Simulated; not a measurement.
# Cd2MnSe2O6, a composed functional: a self-consistent calculation at fixed positions

Program: an electronic-structure code (development build), plane waves with its own PAW datasets. The cell is a known structure type with other elements put in, at an estimated volume. It was generated, and needn't be a real material.

## Input

Lengths are in Å, energies in eV and positions fractional. Keys for the starting density, mixing and convergence are left out.

```yaml
crystal:
  lattice:
    - [2.705605, 4.686244, 0.0]
    - [-2.705605, 4.686244, 0.0]
    - [0.0, -3.124162, 5.996499]
  atoms:
    - { symbol: Cd, position: [0.19504, 0.19504, 0.58512] }
    - { symbol: Cd, position: [0.80496, 0.80496, 0.41488] }
    - { symbol: Mn, position: [0.0, 0.0, 0.0] }
    - { symbol: Se, position: [0.62803, 0.62803, 0.88409] }
    - { symbol: Se, position: [0.37197, 0.37197, 0.11591] }
    - { symbol: O, position: [0.74849, 0.27419, 0.77117] }
    - { symbol: O, position: [0.74849, 0.74849, 0.77117] }
    - { symbol: O, position: [0.27419, 0.74849, 0.77117] }
    - { symbol: O, position: [0.25151, 0.72581, 0.22883] }
    - { symbol: O, position: [0.72581, 0.25151, 0.22883] }
    - { symbol: O, position: [0.25151, 0.25151, 0.22883] }
kpoints:
  mp_grid: { grid: [4, 4, 3], shift: [0.0, 0.0, 0.0] }
magnetization:
  spin_polarized: false
scf:
  occupations: { method: methfessel_paxton, width: 0.0235 }
  lower_state_search: "off"
hamiltonian:
  pseudopotentials: { kind: paw }
  xc:
    exchange: { pbe: { weight: 1.0, kappa: 0.785, mu: 0.1328 } }
    correlation: { pbe: { weight: 1.0, beta: 0.0759 } }
basis:
  ecutwfc: 420
```

## Result

- Free energy: -34415.0496 eV per cell, -3128.6409 eV per atom (its zero depends on the PAW datasets)
- Energy extrapolated to zero smearing: -34415.0495 eV per cell
- Valence electrons: 123
- k-points at the start of the run: 17
- Spin: not polarised

Electrons near each atom are the smooth valence density's integral over a sphere (radii in Å: Cd 1.40, Mn 1.40, Se 1.40, O 0.95). The spheres may overlap, only waves up to 11 Å⁻¹ are summed, and the values aren't ionic charges.

| Atom | Electrons |
|---|---|
| Cd 1 | 18.51 |
| Cd 2 | 18.51 |
| Mn 3 | 14.46 |
| Se 4 | 17.68 |
| Se 5 | 17.68 |
| O 6 | 5.80 |
| O 7 | 5.80 |
| O 8 | 5.80 |
| O 9 | 5.80 |
| O 10 | 5.80 |
| O 11 | 5.80 |

Long-wave Fourier components of the smooth valence density, as its integral over the cell times exp(-iG·r), in electrons:

| h k l | d, Å | Re | Im |
|---|---|---|---|
| 0 0 1 | 5.997 | 8.25 | 0.00 |
| 0 1 0 | 4.535 | 3.87 | 0.00 |
| 1 1 -1 | 4.535 | 3.87 | 0.00 |
| 1 0 0 | 4.535 | 3.87 | 0.00 |
| 0 1 -1 | 4.156 | -3.45 | 0.00 |
| 1 0 -1 | 4.156 | -3.45 | 0.00 |
| 1 1 0 | 4.156 | -3.45 | 0.00 |
| 1 1 -2 | 3.245 | -15.4 | 0.00 |
| 0 1 1 | 3.245 | -15.4 | 0.00 |
| 1 0 1 | 3.245 | -15.4 | 0.00 |
| 0 0 2 | 2.998 | 0.30 | 0.00 |
| 0 1 -2 | 2.854 | 52.3 | 0.00 |
| 1 0 -2 | 2.854 | 52.3 | 0.00 |
| 1 1 1 | 2.854 | 52.3 | 0.00 |

This state isn't known to be the ground state.
